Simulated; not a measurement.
# HgGeCa3, PBE: a self-consistent calculation at fixed positions

Program: an electronic-structure code (development build), plane waves with its own PAW datasets. The cell is a known structure type with other elements put in, at an estimated volume. It was generated, and needn't be a real material.

## Input

Lengths are in Å, energies in eV and positions fractional. Keys for the starting density, mixing and convergence are left out.

```yaml
crystal:
  lattice:
    - [5.088498, 0.0, 0.0]
    - [0.0, 5.088498, 0.0]
    - [0.0, 0.0, 5.088498]
  atoms:
    - { symbol: Hg, position: [0.5, 0.5, 0.5] }
    - { symbol: Ge, position: [0.0, 0.0, 0.0] }
    - { symbol: Ca, position: [0.0, 0.5, 0.5] }
    - { symbol: Ca, position: [0.5, 0.0, 0.5] }
    - { symbol: Ca, position: [0.5, 0.5, 0.0] }
kpoints:
  mp_grid: { grid: [4, 4, 4], shift: [0.0, 0.0, 0.0] }
magnetization:
  spin_polarized: false
scf:
  occupations: { method: methfessel_paxton, width: 0.121 }
  lower_state_search: "off"
hamiltonian:
  pseudopotentials: { kind: paw }
  xc: pbe
basis:
  ecutwfc: 420
```

## Result

- Free energy: -23556.3418 eV per cell, -4711.2684 eV per atom (its zero depends on the PAW datasets)
- Energy extrapolated to zero smearing: -23556.3394 eV per cell
- Valence electrons: 64
- k-points at the start of the run: 10
- Spin: not polarised

Electrons near each atom are the smooth valence density's integral over a sphere (radii in Å: Hg 1.40, Ge 1.40, Ca 1.40). The spheres may overlap, only waves up to 11 Å⁻¹ are summed, and the values aren't ionic charges.

| Atom | Electrons |
|---|---|
| Hg 1 | 19.18 |
| Ge 2 | 12.59 |
| Ca 3 | 8.70 |
| Ca 4 | 8.70 |
| Ca 5 | 8.70 |

Long-wave Fourier components of the smooth valence density, as its integral over the cell times exp(-iG·r), in electrons:

| h k l | d, Å | Re | Im |
|---|---|---|---|
| 0 0 1 | 5.088 | -12.4 | 0.00 |
| 0 1 0 | 5.088 | -12.4 | 0.00 |
| 1 0 0 | 5.088 | -12.4 | 0.00 |
| 0 1 1 | 3.598 | 18.5 | 0.00 |
| 0 1 -1 | 3.598 | 18.5 | 0.00 |
| 1 0 1 | 3.598 | 18.5 | 0.00 |
| 1 0 -1 | 3.598 | 18.5 | 0.00 |
| 1 1 0 | 3.598 | 18.5 | 0.00 |
| 1 -1 0 | 3.598 | 18.5 | 0.00 |
| 1 1 1 | 2.938 | 13.8 | 0.00 |
| 1 1 -1 | 2.938 | 13.8 | 0.00 |
| 1 -1 1 | 2.938 | 13.8 | 0.00 |
| 1 -1 -1 | 2.938 | 13.8 | 0.00 |
| 0 0 2 | 2.544 | 33.6 | 0.00 |

This state isn't known to be the ground state.
